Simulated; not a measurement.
# LuHg, PBE: a self-consistent calculation at fixed positions

Program: an electronic-structure code (development build), plane waves with its own PAW datasets. The cell is a known structure type with other elements put in, at an estimated volume. It was generated, and needn't be a real material.

## Input

Lengths are in Å, energies in eV and positions fractional. Keys for the starting density, mixing and convergence are left out.

```yaml
crystal:
  lattice:
    - [3.61274, 0.0, 0.0]
    - [0.0, 3.61274, 0.0]
    - [0.0, 0.0, 3.61274]
  atoms:
    - { symbol: Lu, position: [0.0, 0.0, 0.0] }
    - { symbol: Hg, position: [0.5, 0.5, 0.5] }
kpoints:
  mp_grid: { grid: [5, 5, 5], shift: [0.5, 0.5, 0.5] }
magnetization:
  spin_polarized: false
scf:
  occupations: { method: fermi_dirac, width: 0.013 }
  lower_state_search: "off"
hamiltonian:
  pseudopotentials: { kind: paw }
  xc: pbe
basis:
  ecutwfc: 420
```

## Result

- Free energy: -28546.7759 eV per cell, -14273.3880 eV per atom (its zero depends on the PAW datasets)
- Energy extrapolated to zero smearing: -28546.7742 eV per cell
- Valence electrons: 45
- k-points at the start of the run: 10
- Spin: not polarised

Electrons near each atom are the smooth valence density's integral over a sphere (radii in Å: Lu 1.40, Hg 1.40). The spheres may overlap, only waves up to 11 Å⁻¹ are summed, and the values aren't ionic charges.

| Atom | Electrons |
|---|---|
| Lu 1 | 22.79 |
| Hg 2 | 18.76 |

Long-wave Fourier components of the smooth valence density, as its integral over the cell times exp(-iG·r), in electrons:

| h k l | d, Å | Re | Im |
|---|---|---|---|
| 0 0 1 | 3.613 | 4.52 | 0.00 |
| 0 1 0 | 3.613 | 4.52 | 0.00 |
| 1 0 0 | 3.613 | 4.52 | 0.00 |
| 0 1 1 | 2.555 | 26.1 | 0.00 |
| 0 1 -1 | 2.555 | 26.1 | 0.00 |
| 1 0 1 | 2.555 | 26.1 | 0.00 |
| 1 0 -1 | 2.555 | 26.1 | 0.00 |
| 1 1 0 | 2.555 | 26.1 | 0.00 |
| 1 -1 0 | 2.555 | 26.1 | 0.00 |
| 1 1 1 | 2.086 | 5.00 | 0.00 |
| 1 1 -1 | 2.086 | 5.00 | 0.00 |
| 1 -1 1 | 2.086 | 5.00 | 0.00 |
| 1 -1 -1 | 2.086 | 5.00 | 0.00 |
| 0 0 2 | 1.806 | 17.7 | 0.00 |

This state isn't known to be the ground state.
